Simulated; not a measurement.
# Gd3S3Br3, r2SCAN: a self-consistent calculation at fixed positions

Program: an electronic-structure code (development build), plane waves with its own PAW datasets. The cell is a known structure type with other elements put in, at an estimated volume. It was generated, and needn't be a real material.

## Input

Lengths are in Å, energies in eV and positions fractional. Keys for the starting density, mixing and convergence are left out.

```yaml
crystal:
  lattice:
    - [5.160562, 8.938352, 0.0]
    - [-5.160562, 8.938352, 0.0]
    - [0.0, 0.0, 4.017135]
  atoms:
    - { symbol: Gd, position: [0.814, 0.365, 0.5] }
    - { symbol: Gd, position: [0.365, 0.821, 0.5] }
    - { symbol: Gd, position: [0.821, 0.814, 0.5] }
    - { symbol: S, position: [0.184, 0.184, 0.5] }
    - { symbol: S, position: [0.184, 0.632, 0.5] }
    - { symbol: S, position: [0.632, 0.184, 0.5] }
    - { symbol: Br, position: [0.517, 0.981, 0.0] }
    - { symbol: Br, position: [0.981, 0.502, 0.0] }
    - { symbol: Br, position: [0.502, 0.517, 0.0] }
kpoints:
  mp_grid: { grid: [2, 2, 5], shift: [0.0, 0.0, 0.0] }
magnetization:
  spin_polarized: false
scf:
  occupations: { method: fermi_dirac }
  lower_state_search: standard
hamiltonian:
  pseudopotentials: { kind: paw }
  xc: r2scan
basis:
  ecutwfc: 500
```

## Result

- Free energy: -39117.3850 eV per cell, -4346.3761 eV per atom (its zero depends on the PAW datasets)
- Energy extrapolated to zero smearing: -39117.1207 eV per cell
- Valence electrons: 93
- k-points at the start of the run: 6
- Spin: not polarised

Electrons near each atom are the smooth valence density's integral over a sphere (radii in Å: Gd 1.40, S 1.32, Br 1.40). The spheres may overlap, only waves up to 11 Å⁻¹ are summed, and the values aren't ionic charges.

| Atom | Electrons |
|---|---|
| Gd 1 | 15.63 |
| Gd 2 | 15.63 |
| Gd 3 | 15.63 |
| S 4 | 4.95 |
| S 5 | 4.95 |
| S 6 | 4.95 |
| Br 7 | 5.99 |
| Br 8 | 5.99 |
| Br 9 | 5.99 |

Long-wave Fourier components of the smooth valence density, as its integral over the cell times exp(-iG·r), in electrons:

| h k l | d, Å | Re | Im |
|---|---|---|---|
| 0 1 0 | 8.938 | -3.03 | 12.9 |
| 1 0 0 | 8.938 | -3.03 | 12.9 |
| 1 1 0 | 8.938 | -3.03 | -12.9 |
| 1 -1 0 | 5.161 | -22.3 | -0.25 |
| 1 2 0 | 5.161 | -22.3 | -0.25 |
| 2 1 0 | 5.161 | -22.3 | 0.25 |
| 0 2 0 | 4.469 | -11.5 | 22.9 |
| 2 0 0 | 4.469 | -11.5 | 22.9 |
| 2 2 0 | 4.469 | -11.5 | -22.9 |
| 0 0 1 | 4.017 | -37.3 | 0.00 |
| 0 1 1 | 3.664 | -6.49 | -8.11 |
| 0 1 -1 | 3.664 | -6.49 | -8.11 |
| 1 0 1 | 3.664 | -6.49 | -8.11 |
| 1 0 -1 | 3.664 | -6.49 | -8.11 |

This state isn't known to be the ground state.
